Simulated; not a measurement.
# Ag2O2Ni, r2SCAN: a self-consistent calculation at fixed positions

Program: an electronic-structure code (development build), plane waves with its own PAW datasets. The cell is strained, with displaced atoms. It was generated, and needn't be a real material.

## Input

Lengths are in Å, energies in eV and positions fractional. Keys for the starting density, mixing and convergence are left out.

```yaml
crystal:
  lattice:
    - [2.958831, -0.006253, -0.019978]
    - [-1.484831, 2.573827, -0.012674]
    - [-1.536261, 0.787929, 8.10524]
  atoms:
    - { symbol: Ag, position: [0.178199, 0.692463, 0.625899] }
    - { symbol: Ag, position: [0.742779, 0.162575, 0.34792] }
    - { symbol: O, position: [0.395204, 0.603657, 0.117002] }
    - { symbol: O, position: [0.565091, 0.418169, 0.90217] }
    - { symbol: Ni, position: [0.977131, 0.931334, 0.981325] }
kpoints:
  mp_grid: { grid: [7, 7, 3], shift: [0.5, 0.0, 0.0] }
magnetization:
  spin_polarized: true
scf:
  occupations: { method: cold, width: 0.0501 }
hamiltonian:
  pseudopotentials: { kind: paw }
  xc: r2scan
basis:
  ecutwfc: 500
```

## Result

- Free energy: -22185.8414 eV per cell, -4437.1683 eV per atom (its zero depends on the PAW datasets)
- Energy extrapolated to zero smearing: -22185.8413 eV per cell
- Valence electrons: 68
- k-points at the start of the run: 74
- Spin: collinear
- Total spin moment of the cell: about 0.8 μB

Electrons near each atom are the smooth valence density's integral over a sphere (radii in Å: Ag 1.40, O 0.95, Ni 1.38). The spheres may overlap, only waves up to 11 Å⁻¹ are summed, and the values aren't ionic charges. The spin moments are the program's own, from other spheres that don't overlap.

| Atom | Electrons | Spin moment, μB |
|---|---|---|
| Ag 1 | 18.02 | 0.00 |
| Ag 2 | 18.01 | 0.00 |
| O 3 | 5.61 | 0.11 |
| O 4 | 5.95 | -0.01 |
| Ni 5 | 19.41 | 0.64 |

Long-wave Fourier components of the smooth valence density, as the integral over the cell of the density times exp(-iG·r), in electrons:

| h k l | d, Å | Re | Im |
|---|---|---|---|
| 0 0 1 | 8.101 | 3.19 | -0.44 |
| 0 0 2 | 4.051 | 11.8 | 2.36 |
| 0 0 3 | 2.700 | 27.8 | 9.94 |
| 0 1 0 | 2.561 | 6.54 | 6.54 |
| 1 -1 -1 | 2.556 | 18.0 | -7.80 |
| 1 0 0 | 2.540 | 9.83 | 2.06 |
| 1 0 -1 | 2.515 | -9.38 | -3.32 |
| 1 -1 0 | 2.512 | -5.34 | 1.46 |
| 0 1 1 | 2.506 | -7.30 | -2.54 |
| 0 1 -1 | 2.382 | 17.4 | 9.07 |
| 1 -1 -2 | 2.369 | 13.4 | -11.1 |
| 1 0 1 | 2.341 | 16.1 | 6.65 |
| 1 0 -2 | 2.284 | 32.0 | 1.06 |
| 1 -1 1 | 2.269 | 33.9 | -3.17 |

This state isn't known to be the ground state.
